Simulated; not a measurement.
# AuIn2, a composed functional: a self-consistent calculation at fixed positions

Program: an electronic-structure code (development build), plane waves with its own PAW datasets. The cell is a slab in vacuum. It was generated, and needn't be a real material.

## Input

Lengths are in Å, energies in eV and positions fractional. Keys for the starting density, mixing and convergence are left out.

```yaml
crystal:
  lattice:
    - [4.611491, 0.0, 0.0]
    - [-2.04009, 4.012294, 0.0]
    - [0.0, 0.0, 19.34660889]
  atoms:
    - { symbol: Au, position: [0.762217, 0.085575, 0.5019809] }
    - { symbol: In, position: [0.520139, 0.488771, 0.56064652] }
    - { symbol: In, position: [0.117203, 0.744434, 0.43935348] }
kpoints:
  mp_grid: { grid: [5, 5, 1], shift: [0.0, 0.0, 0.0] }
magnetization:
  spin_polarized: false
scf:
  occupations: { method: gaussian, width: 0.1083 }
  lower_state_search: "off"
hamiltonian:
  pseudopotentials: { kind: paw }
  xc: { exchange: { b88: 0.87, rpw86: 0.13 }, correlation: lda }
efield:
  axis: 3
  dipole_correction: true
  amplitude: -0.222
basis:
  ecutwfc: 420
```

## Result

- Free energy: -24642.4852 eV per cell, -8214.1617 eV per atom (its zero depends on the PAW datasets)
- Energy extrapolated to zero smearing: -24642.4773 eV per cell
- Valence electrons: 45
- k-points at the start of the run: 13
- Spin: not polarised

Electrons near each atom are the smooth valence density's integral over a sphere (radii in Å: Au 1.40, In 1.40). The spheres may overlap, only waves up to 11 Å⁻¹ are summed, and the values aren't ionic charges.

| Atom | Electrons |
|---|---|
| Au 1 | 17.90 |
| In 2 | 11.41 |
| In 3 | 11.35 |

Long-wave Fourier components of the smooth valence density, as its integral over the cell times exp(-iG·r), in electrons:

| h k l | d, Å | Re | Im |
|---|---|---|---|
| 0 0 1 | 19.347 | -42.5 | 0.27 |
| 0 0 2 | 9.673 | 35.7 | -0.49 |
| 0 0 3 | 6.449 | -26.3 | 0.66 |
| 0 0 4 | 4.837 | 16.5 | -0.78 |
| 1 0 0 | 4.111 | -1.26 | 9.46 |
| 1 0 1 | 4.021 | -1.85 | -15.7 |
| 1 0 -1 | 4.021 | 3.99 | -3.74 |
| 0 1 0 | 4.012 | 2.82 | 1.24 |
| 0 1 1 | 3.929 | 0.27 | -3.73 |
| 0 1 -1 | 3.929 | -7.21 | 2.51 |
| 1 -1 0 | 3.883 | -3.74 | 4.42 |
| 0 0 5 | 3.869 | -8.01 | 0.86 |
| 1 -1 1 | 3.807 | 1.97 | 0.58 |
| 1 -1 -1 | 3.807 | 5.78 | -10.5 |

This state isn't known to be the ground state.
